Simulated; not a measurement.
# Rh3Th, RPBE: a self-consistent calculation at fixed positions

Program: an electronic-structure code (development build), plane waves with its own PAW datasets. The cell is disordered. It was generated, and needn't be a real material.

## Input

Lengths are in Å, energies in eV and positions fractional. Keys for the starting density, mixing and convergence are left out.

```yaml
crystal:
  lattice:
    - [3.533084, -0.673871, 0.168291]
    - [0.178081, 4.632326, 0.767749]
    - [-0.504626, 0.416312, 4.522422]
  atoms:
    - { symbol: Rh, position: [0.171414, 0.457976, 0.458484] }
    - { symbol: Rh, position: [0.545177, 0.935775, 0.479857] }
    - { symbol: Rh, position: [0.037261, 0.01068, 0.871823] }
    - { symbol: Th, position: [0.626149, 0.439061, 0.988328] }
kpoints:
  mp_grid: { grid: [5, 4, 4], shift: [0.0, 0.0, 0.5] }
magnetization:
  spin_polarized: false
scf:
  occupations: { method: fermi_dirac }
  lower_state_search: "off"
hamiltonian:
  pseudopotentials: { kind: paw }
  xc: rpbe
basis:
  ecutwfc: 420
```

## Result

- Free energy: -32483.6899 eV per cell, -8120.9225 eV per atom (its zero depends on the PAW datasets)
- Energy extrapolated to zero smearing: -32483.6166 eV per cell
- Valence electrons: 63
- k-points at the start of the run: 40
- Spin: not polarised

Electrons near each atom are the smooth valence density's integral over a sphere (radii in Å: Rh 1.40, Th 1.40). The spheres may overlap, only waves up to 11 Å⁻¹ are summed, and the values aren't ionic charges.

| Atom | Electrons |
|---|---|
| Rh 1 | 16.50 |
| Rh 2 | 16.31 |
| Rh 3 | 16.47 |
| Th 4 | 8.84 |

Long-wave Fourier components of the smooth valence density, as its integral over the cell times exp(-iG·r), in electrons:

| h k l | d, Å | Re | Im |
|---|---|---|---|
| 0 1 0 | 4.518 | 6.55 | -1.78 |
| 0 0 1 | 4.423 | -10.3 | 5.07 |
| 0 1 1 | 3.623 | 4.33 | 5.84 |
| 1 0 0 | 3.562 | 2.24 | -6.38 |
| 1 -1 0 | 2.983 | 1.36 | 11.9 |
| 1 0 -1 | 2.839 | 9.96 | -0.30 |
| 0 1 -1 | 2.839 | 3.79 | -11.7 |
| 1 -1 -1 | 2.736 | 13.0 | -28.1 |
| 1 0 1 | 2.713 | 8.87 | 12.9 |
| 1 1 0 | 2.642 | -4.27 | 1.83 |
| 1 1 1 | 2.381 | 24.8 | 0.99 |
| 1 -1 1 | 2.274 | 17.7 | -8.09 |
| 0 2 0 | 2.259 | 21.4 | 9.89 |
| 0 2 1 | 2.241 | -2.99 | -5.82 |

This state isn't known to be the ground state.
